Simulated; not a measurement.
# V2Cl6, revPBE with spin-orbit coupling: a self-consistent calculation at fixed positions

Program: an electronic-structure code (development build), plane waves with its own PAW datasets. The cell is a known structure type with other elements put in, at an estimated volume. It was generated, and needn't be a real material.

## Input

Lengths are in Å, energies in eV and positions fractional. Keys for the starting density, mixing and convergence are left out.

```yaml
crystal:
  lattice:
    - [3.01721976, 5.22597331, 0.0]
    - [-3.01721976, 5.22597331, 0.0]
    - [-3.01721976, 1.74198748, 5.7774113]
  atoms:
    - { symbol: V, position: [0.33333, 0.33334, 0.99999], spin: 2, spin_axis: [0.5, 0.86603, 0.0] }
    - { symbol: V, position: [0.66667, 0.66666, 1.0e-05], spin: 2, spin_axis: [0.5, 0.86603, 0.0] }
    - { symbol: Cl, position: [0.436, 0.486, 0.234] }
    - { symbol: Cl, position: [0.078, 0.202, 0.234] }
    - { symbol: Cl, position: [0.72, 0.844, 0.234] }
    - { symbol: Cl, position: [0.564, 0.514, 0.766] }
    - { symbol: Cl, position: [0.922, 0.798, 0.766] }
    - { symbol: Cl, position: [0.28, 0.156, 0.766] }
kpoints:
  mp_grid: { grid: [4, 4, 3], shift: [0.0, 0.5, 0.5] }
magnetization:
  noncollinear: true
  spin_orbit: true
scf:
  occupations: { method: fermi_dirac, width: 0.0148 }
hamiltonian:
  pseudopotentials: { kind: paw_fr }
  xc: revpbe
basis:
  ecutwfc: 420
```

## Result

- Free energy: -12334.3640 eV per cell, -1541.7955 eV per atom (its zero depends on the PAW datasets)
- Energy extrapolated to zero smearing: -12334.3596 eV per cell
- Valence electrons: 68
- k-points at the start of the run: 24
- Spin: spinor wavefunctions
- Total spin moment of the cell: about (3.0, -1.8, 2.0) μB

Electrons near each atom are the smooth valence density's integral over a sphere (radii in Å: V 1.40, Cl 1.28). The spheres may overlap, only waves up to 11 Å⁻¹ are summed, and the values aren't ionic charges. The spin moments are the program's own, under a smooth weight round each atom that overlaps its neighbours', so an atom can show some of a neighbour's spin and they needn't add up to the total.

| Atom | Electrons | Spin moment (x, y, z), μB |
|---|---|---|
| V 1 | 12.23 | 1.26, -0.77, 0.85 |
| V 2 | 12.23 | 1.26, -0.77, 0.85 |
| Cl 3 | 6.27 | 0.02, -0.01, 0.01 |
| Cl 4 | 6.27 | 0.02, -0.01, 0.01 |
| Cl 5 | 6.27 | 0.02, -0.01, 0.01 |
| Cl 6 | 6.27 | 0.02, -0.01, 0.01 |
| Cl 7 | 6.27 | 0.02, -0.01, 0.01 |
| Cl 8 | 6.27 | 0.02, -0.01, 0.01 |

Long-wave Fourier components of the smooth valence density, as its integral over the cell times exp(-iG·r), in electrons:

| h k l | d, Å | Re | Im |
|---|---|---|---|
| 0 0 1 | 5.777 | 25.8 | 0.00 |
| 0 1 1 | 5.003 | -13.1 | 0.00 |
| 1 0 0 | 5.003 | -13.1 | 0.00 |
| 1 1 0 | 5.003 | -13.1 | 0.00 |
| 0 1 0 | 4.475 | -11.7 | 0.00 |
| 1 0 -1 | 4.475 | -11.7 | 0.00 |
| 1 1 1 | 4.475 | -11.7 | 0.00 |
| 1 1 -1 | 3.336 | -8.04 | 0.00 |
| 1 0 1 | 3.336 | -8.05 | 0.00 |
| 0 1 2 | 3.336 | -8.04 | 0.00 |
| 1 -1 -1 | 3.017 | 6.25 | 0.00 |
| 1 2 1 | 3.017 | 6.25 | 0.00 |
| 2 1 0 | 3.017 | 6.26 | 0.00 |
| 0 1 -1 | 2.889 | -6.72 | 0.00 |

This state isn't known to be the ground state.
